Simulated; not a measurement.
# RbF6Bi, PBE: a self-consistent calculation at fixed positions

Program: an electronic-structure code (development build), plane waves with its own PAW datasets. The cell is a known structure type with other elements put in, then strained and with its atoms displaced. It was generated, and needn't be a real material.

## Input

Lengths are in Å, energies in eV and positions fractional. Keys for the starting density, mixing and convergence are left out.

```yaml
crystal:
  lattice:
    - [3.888258, 2.284275, 2.743484]
    - [-3.85037, 2.233074, 2.731511]
    - [-0.025397, -4.493865, 2.717998]
  atoms:
    - { symbol: Rb, position: [0.52152, 0.508118, 0.510238] }
    - { symbol: F, position: [0.744795, 0.752091, 0.118791] }
    - { symbol: F, position: [0.132673, 0.693358, 0.734996] }
    - { symbol: F, position: [0.787998, 0.14774, 0.753995] }
    - { symbol: F, position: [0.315393, 0.198934, 0.900867] }
    - { symbol: F, position: [0.924877, 0.303612, 0.203385] }
    - { symbol: F, position: [0.172294, 0.87548, 0.248061] }
    - { symbol: Bi, position: [0.992588, 0.997901, 0.004734] }
kpoints:
  mp_grid: { grid: [4, 4, 4], shift: [0.0, 0.0, 0.5] }
magnetization:
  spin_polarized: false
scf:
  occupations: { method: fermi_dirac, width: 0.0198 }
  lower_state_search: "off"
hamiltonian:
  pseudopotentials: { kind: paw }
  xc: pbe
basis:
  ecutwfc: 420
```

## Result

- Free energy: -20512.2731 eV per cell, -2564.0341 eV per atom (its zero depends on the PAW datasets)
- Energy extrapolated to zero smearing: -20512.2731 eV per cell
- Valence electrons: 66
- k-points at the start of the run: 32
- Spin: not polarised

Electrons near each atom are the smooth valence density's integral over a sphere (radii in Å: Rb 1.40, F 0.96, Bi 1.40). The spheres may overlap, only waves up to 11 Å⁻¹ are summed, and the values aren't ionic charges.

| Atom | Electrons |
|---|---|
| Rb 1 | 7.45 |
| F 2 | 6.74 |
| F 3 | 6.63 |
| F 4 | 6.75 |
| F 5 | 6.68 |
| F 6 | 6.76 |
| F 7 | 6.91 |
| Bi 8 | 14.13 |

Long-wave Fourier components of the smooth valence density, as its integral over the cell times exp(-iG·r), in electrons:

| h k l | d, Å | Re | Im |
|---|---|---|---|
| 1 0 0 | 5.225 | 16.8 | 0.58 |
| 0 0 1 | 5.196 | 16.4 | -0.18 |
| 0 1 0 | 5.176 | 10.8 | 0.16 |
| 1 0 -1 | 3.913 | 10.7 | 5.35 |
| 1 -1 0 | 3.869 | 9.81 | -3.14 |
| 0 1 -1 | 3.869 | 10.9 | -2.26 |
| 1 1 0 | 3.511 | 16.5 | -0.02 |
| 0 1 1 | 3.494 | 20.4 | -2.93 |
| 1 0 1 | 3.491 | 16.1 | -3.32 |
| 1 1 -1 | 3.128 | 9.62 | -2.63 |
| 1 -1 -1 | 3.115 | 11.8 | 3.74 |
| 1 -1 1 | 3.091 | 8.82 | -5.40 |
| 1 1 1 | 2.731 | -17.8 | 1.56 |
| 2 0 0 | 2.612 | -3.30 | 0.30 |

This state isn't known to be the ground state.
